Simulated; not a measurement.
# Au8, PBE: a self-consistent calculation at fixed positions

Program: an electronic-structure code (development build), plane waves with its own PAW datasets. The cell is strained, with displaced atoms. It was generated, and needn't be a real material.

## Input

Lengths are in Å, energies in eV and positions fractional. Keys for the starting density, mixing and convergence are left out.

```yaml
crystal:
  lattice:
    - [0.035555, 4.15012, 4.129682]
    - [4.168032, 0.007433, 4.157804]
    - [4.187437, 0.083082, -4.17721]
  atoms:
    - { symbol: Au, position: [0.952339, 0.989483, 0.009686] }
    - { symbol: Au, position: [0.926004, 0.549203, 0.953841] }
    - { symbol: Au, position: [0.474485, 0.986591, 0.052213] }
    - { symbol: Au, position: [0.966791, 0.058715, 0.48968] }
    - { symbol: Au, position: [0.542605, 0.489071, 0.026558] }
    - { symbol: Au, position: [0.014572, 0.524667, 0.477741] }
    - { symbol: Au, position: [0.495878, 0.026223, 0.517989] }
    - { symbol: Au, position: [0.547811, 0.399308, 0.503002] }
kpoints:
  mp_grid: { grid: [4, 4, 4], shift: [0.0, 0.0, 0.0] }
magnetization:
  spin_polarized: false
scf:
  occupations: { method: fermi_dirac }
  lower_state_search: "off"
hamiltonian:
  pseudopotentials: { kind: paw }
  xc: pbe
basis:
  ecutwfc: 420
```

## Result

- Free energy: -105191.2241 eV per cell, -13148.9030 eV per atom (its zero depends on the PAW datasets)
- Energy extrapolated to zero smearing: -105191.1516 eV per cell
- Valence electrons: 152
- k-points at the start of the run: 36
- Spin: not polarised

Electrons near each atom are the smooth valence density's integral over a sphere (radii in Å: Au 1.40). The spheres may overlap, only waves up to 11 Å⁻¹ are summed, and the values aren't ionic charges.

| Atom | Electrons |
|---|---|
| Au 1 | 17.85 |
| Au 2 | 17.85 |
| Au 3 | 17.82 |
| Au 4 | 18.06 |
| Au 5 | 17.87 |
| Au 6 | 17.83 |
| Au 7 | 18.04 |
| Au 8 | 18.22 |

Long-wave Fourier components of the smooth valence density, as its integral over the cell times exp(-iG·r), in electrons:

| h k l | d, Å | Re | Im |
|---|---|---|---|
| 0 0 1 | 4.895 | -1.43 | -5.25 |
| 1 1 0 | 4.822 | -1.12 | 4.84 |
| 0 1 0 | 4.810 | 2.62 | -8.94 |
| 1 0 -1 | 4.767 | 0.46 | 1.62 |
| 1 0 0 | 4.187 | -1.20 | 18.1 |
| 0 1 1 | 4.177 | -1.79 | 14.9 |
| 1 1 -1 | 4.167 | 1.33 | -8.04 |
| 1 1 1 | 2.989 | 0.06 | -11.4 |
| 0 1 -1 | 2.980 | -0.51 | 19.2 |
| 1 0 -2 | 2.957 | 2.53 | -8.94 |
| 1 2 0 | 2.944 | 2.53 | -15.5 |
| 2 1 -1 | 2.927 | -5.99 | 10.4 |
| 1 -1 -1 | 2.926 | 6.97 | -2.46 |
| 1 0 1 | 2.552 | -2.09 | 7.86 |

This state isn't known to be the ground state.
